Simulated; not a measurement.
# C2Cl2O4Rb2, HSE06: a self-consistent calculation at fixed positions

Program: an electronic-structure code (development build), plane waves with its own PAW datasets. The cell is a known structure type with other elements put in, at an estimated volume. It was generated, and needn't be a real material.

## Input

Lengths are in Å, energies in eV and positions fractional. Keys for the starting density, mixing and convergence are left out.

```yaml
crystal:
  lattice:
    - [3.140256, 3.103415, 0.0]
    - [3.140256, -3.103415, 0.0]
    - [0.90819, 0.0, -9.917935]
  atoms:
    - { symbol: C, position: [0.633, 0.367, 0.5] }
    - { symbol: C, position: [0.367, 0.633, 0.5] }
    - { symbol: Cl, position: [0.273, 0.273, 0.8811] }
    - { symbol: Cl, position: [0.727, 0.727, 0.1189] }
    - { symbol: O, position: [0.788, 0.328, 0.6109] }
    - { symbol: O, position: [0.672, 0.212, 0.3891] }
    - { symbol: O, position: [0.212, 0.672, 0.3891] }
    - { symbol: O, position: [0.328, 0.788, 0.6109] }
    - { symbol: Rb, position: [0.7732, 0.7732, 0.777] }
    - { symbol: Rb, position: [0.2268, 0.2268, 0.223] }
kpoints:
  mp_grid: { grid: [3, 3, 1], shift: [0, 0, 0] }
magnetization:
  spin_polarized: false
scf:
  occupations: { method: fermi_dirac }
hamiltonian:
  pseudopotentials: { kind: paw }
  xc: hse06
basis:
  ecutwfc: 420
```

## Result

The hybrid ran on the mesh above. Its free energy and density were then corrected to a 4×4×2 mesh, by adding the change that a PBE run showed between the two meshes.

- Free energy: -11468.5827 eV per cell, -1146.8583 eV per atom (its zero depends on the PAW datasets)
- Valence electrons: 64
- k-points at the start of the run: 4
- Spin: not polarised

Electrons near each atom are the smooth valence density's integral over a sphere (radii in Å: C 1.06, Cl 1.28, O 0.95, Rb 1.40). The spheres may overlap, only waves up to 11 Å⁻¹ are summed, and the values aren't ionic charges.

| Atom | Electrons |
|---|---|
| C 1 | 4.80 |
| C 2 | 4.80 |
| Cl 3 | 6.06 |
| Cl 4 | 6.06 |
| O 5 | 5.77 |
| O 6 | 5.77 |
| O 7 | 5.77 |
| O 8 | 5.77 |
| Rb 9 | 7.50 |
| Rb 10 | 7.50 |

Long-wave Fourier components of the smooth valence density, as its integral over the cell times exp(-iG·r), in electrons:

| h k l | d, Å | Re | Im |
|---|---|---|---|
| 0 0 1 | 9.918 | -12.9 | 0.00 |
| 0 0 2 | 4.959 | -1.66 | 0.00 |
| 0 1 0 | 4.406 | -5.95 | 0.00 |
| 1 0 0 | 4.406 | -5.95 | 0.00 |
| 0 1 1 | 4.126 | -0.59 | 0.00 |
| 1 0 1 | 4.126 | -0.59 | 0.00 |
| 0 1 -1 | 3.934 | 9.65 | 0.00 |
| 1 0 -1 | 3.934 | 9.65 | 0.00 |
| 0 1 2 | 3.404 | 0.91 | 0.00 |
| 1 0 2 | 3.404 | 0.91 | 0.00 |
| 0 0 3 | 3.306 | -4.59 | 0.00 |
| 0 1 -2 | 3.193 | -9.96 | 0.00 |
| 1 0 -2 | 3.193 | -9.96 | 0.00 |
| 1 1 0 | 3.127 | 2.38 | 0.00 |

This state isn't known to be the ground state.
